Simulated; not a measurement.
# K2La2Ti2O8, a composed functional: a self-consistent calculation at fixed positions

Program: an electronic-structure code (development build), plane waves with its own PAW datasets. The cell is a slab in vacuum. It was generated, and needn't be a real material.

## Input

Lengths are in Å, energies in eV and positions fractional. Keys for the starting density, mixing and convergence are left out.

```yaml
crystal:
  lattice:
    - [3.933544, 0.0, 0.0]
    - [0.002229, -3.833842, 0.0]
    - [0.0, 0.0, 28.21134524]
  atoms:
    - { symbol: K, position: [0.253734, 0.286908, 0.30129722] }
    - { symbol: K, position: [0.750851, 0.768973, 0.69870278] }
    - { symbol: La, position: [0.27633, 0.245469, 0.44920857] }
    - { symbol: La, position: [0.75432, 0.772875, 0.55552378] }
    - { symbol: Ti, position: [0.737206, 0.767681, 0.3724866] }
    - { symbol: Ti, position: [0.22802, 0.248929, 0.62051859] }
    - { symbol: O, position: [0.239656, 0.777778, 0.39139662] }
    - { symbol: O, position: [0.726227, 0.251042, 0.38561694] }
    - { symbol: O, position: [0.749962, 0.258589, 0.61478867] }
    - { symbol: O, position: [0.234543, 0.738911, 0.60570933] }
    - { symbol: O, position: [0.247941, 0.285624, 0.69668318] }
    - { symbol: O, position: [0.744409, 0.759247, 0.30694873] }
    - { symbol: O, position: [0.280963, 0.293424, 0.53257372] }
    - { symbol: O, position: [0.736976, 0.760703, 0.46651978] }
kpoints:
  mp_grid: { grid: [5, 5, 1], shift: [0.5, 0.0, 0.0] }
magnetization:
  spin_polarized: false
scf:
  occupations: { method: fermi_dirac }
  lower_state_search: "off"
hamiltonian:
  pseudopotentials: { kind: paw }
  xc:
    exchange: { pbe: { weight: 1.0, kappa: 1.144, mu: 0.1253 } }
    correlation: { pbe: { weight: 1.0, beta: 0.037 } }
efield:
  axis: 3
  dipole_correction: true
basis:
  ecutwfc: 420
```

## Result

- Free energy: -24852.7521 eV per cell, -1775.1966 eV per atom (its zero depends on the PAW datasets)
- Energy extrapolated to zero smearing: -24852.7509 eV per cell
- Valence electrons: 112
- k-points at the start of the run: 13
- Spin: not polarised

Electrons near each atom are the smooth valence density's integral over a sphere (radii in Å: K 1.40, La 1.40, Ti 1.40, O 0.95). The spheres may overlap, only waves up to 11 Å⁻¹ are summed, and the values aren't ionic charges.

| Atom | Electrons |
|---|---|
| K 1 | 7.87 |
| K 2 | 7.87 |
| La 3 | 8.20 |
| La 4 | 8.24 |
| Ti 5 | 11.80 |
| Ti 6 | 11.59 |
| O 7 | 5.69 |
| O 8 | 5.72 |
| O 9 | 5.72 |
| O 10 | 5.76 |
| O 11 | 5.46 |
| O 12 | 5.59 |
| O 13 | 5.58 |
| O 14 | 5.56 |

Long-wave Fourier components of the smooth valence density, as its integral over the cell times exp(-iG·r), in electrons:

| h k l | d, Å | Re | Im |
|---|---|---|---|
| 0 0 1 | 28.211 | -77.2 | -0.13 |
| 0 0 2 | 14.106 | 8.61 | -0.10 |
| 0 0 3 | 9.404 | 31.1 | 1.06 |
| 0 0 4 | 7.053 | -24.2 | -2.36 |
| 0 0 5 | 5.642 | 5.15 | 2.47 |
| 0 0 6 | 4.702 | -3.59 | -0.27 |
| 0 0 7 | 4.030 | 8.93 | -3.14 |
| 1 0 0 | 3.933 | -1.92 | 0.20 |
| 1 0 1 | 3.896 | 10.1 | 2.90 |
| 1 0 -1 | 3.896 | -6.51 | -2.20 |
| 0 1 0 | 3.834 | -0.37 | 0.25 |
| 0 1 1 | 3.799 | 8.25 | -1.30 |
| 0 1 -1 | 3.799 | -8.80 | 0.86 |
| 1 0 2 | 3.789 | -14.6 | -5.06 |

This state isn't known to be the ground state.
